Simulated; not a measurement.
# V2Te2, r2SCAN: a self-consistent calculation at fixed positions

Program: an electronic-structure code (development build), plane waves with its own PAW datasets. The cell is a known structure type with other elements put in, at an estimated volume. It was generated, and needn't be a real material.

## Input

Lengths are in Å, energies in eV and positions fractional. Keys for the starting density, mixing and convergence are left out.

```yaml
crystal:
  lattice:
    - [2.90079261, 2.90079261, 0.0]
    - [-2.90079261, 2.90079261, 0.0]
    - [0.0, 0.0, 5.80158522]
  atoms:
    - { symbol: V, position: [0.0, 0.0, 0.0], spin: 3.0 }
    - { symbol: V, position: [0.5, 0.5, 0.5], spin: -3.0 }
    - { symbol: Te, position: [0.0, 0.0, 0.5] }
    - { symbol: Te, position: [0.5, 0.5, 0.0] }
kpoints:
  mp_grid: { grid: [5, 5, 3], shift: [0.0, 0.0, 0.0] }
magnetization:
  spin_polarized: true
scf:
  occupations: { method: fermi_dirac }
hamiltonian:
  pseudopotentials: { kind: paw }
  xc: r2scan
basis:
  ecutwfc: 500
```

## Result

- Free energy: -19825.6489 eV per cell, -4956.4122 eV per atom (its zero depends on the PAW datasets)
- Energy extrapolated to zero smearing: -19825.6455 eV per cell
- Valence electrons: 58
- k-points at the start of the run: 12
- Spin: collinear
- Total spin moment of the cell: about 0.0 μB

Electrons near each atom are the smooth valence density's integral over a sphere (radii in Å: V 1.40, Te 1.40). The spheres may overlap, only waves up to 11 Å⁻¹ are summed, and the values aren't ionic charges. The spin moments are the program's own, from other spheres that don't overlap.

| Atom | Electrons | Spin moment, μB |
|---|---|---|
| V 1 | 11.78 | 2.63 |
| V 2 | 11.78 | -2.63 |
| Te 3 | 14.29 | 0.01 |
| Te 4 | 14.29 | -0.01 |

Long-wave Fourier components of the smooth valence density, as the integral over the cell of the density times exp(-iG·r), in electrons:

| h k l | d, Å | Re | Im |
|---|---|---|---|
| 0 1 1 | 3.349 | -2.72 | 0.00 |
| 0 1 -1 | 3.349 | -2.72 | 0.00 |
| 1 0 1 | 3.349 | -2.72 | 0.00 |
| 1 0 -1 | 3.349 | -2.72 | 0.00 |
| 0 0 2 | 2.901 | 34.5 | 0.00 |
| 1 1 0 | 2.901 | 34.5 | 0.00 |
| 1 -1 0 | 2.901 | 34.5 | 0.00 |
| 0 2 0 | 2.051 | 24.3 | 0.00 |
| 1 1 2 | 2.051 | 24.3 | 0.00 |
| 1 1 -2 | 2.051 | 24.3 | 0.00 |
| 1 -1 2 | 2.051 | 24.3 | 0.00 |
| 1 -1 -2 | 2.051 | 24.3 | 0.00 |
| 2 0 0 | 2.051 | 24.3 | 0.00 |
| 0 1 3 | 1.749 | 0.06 | 0.00 |

This state isn't known to be the ground state.
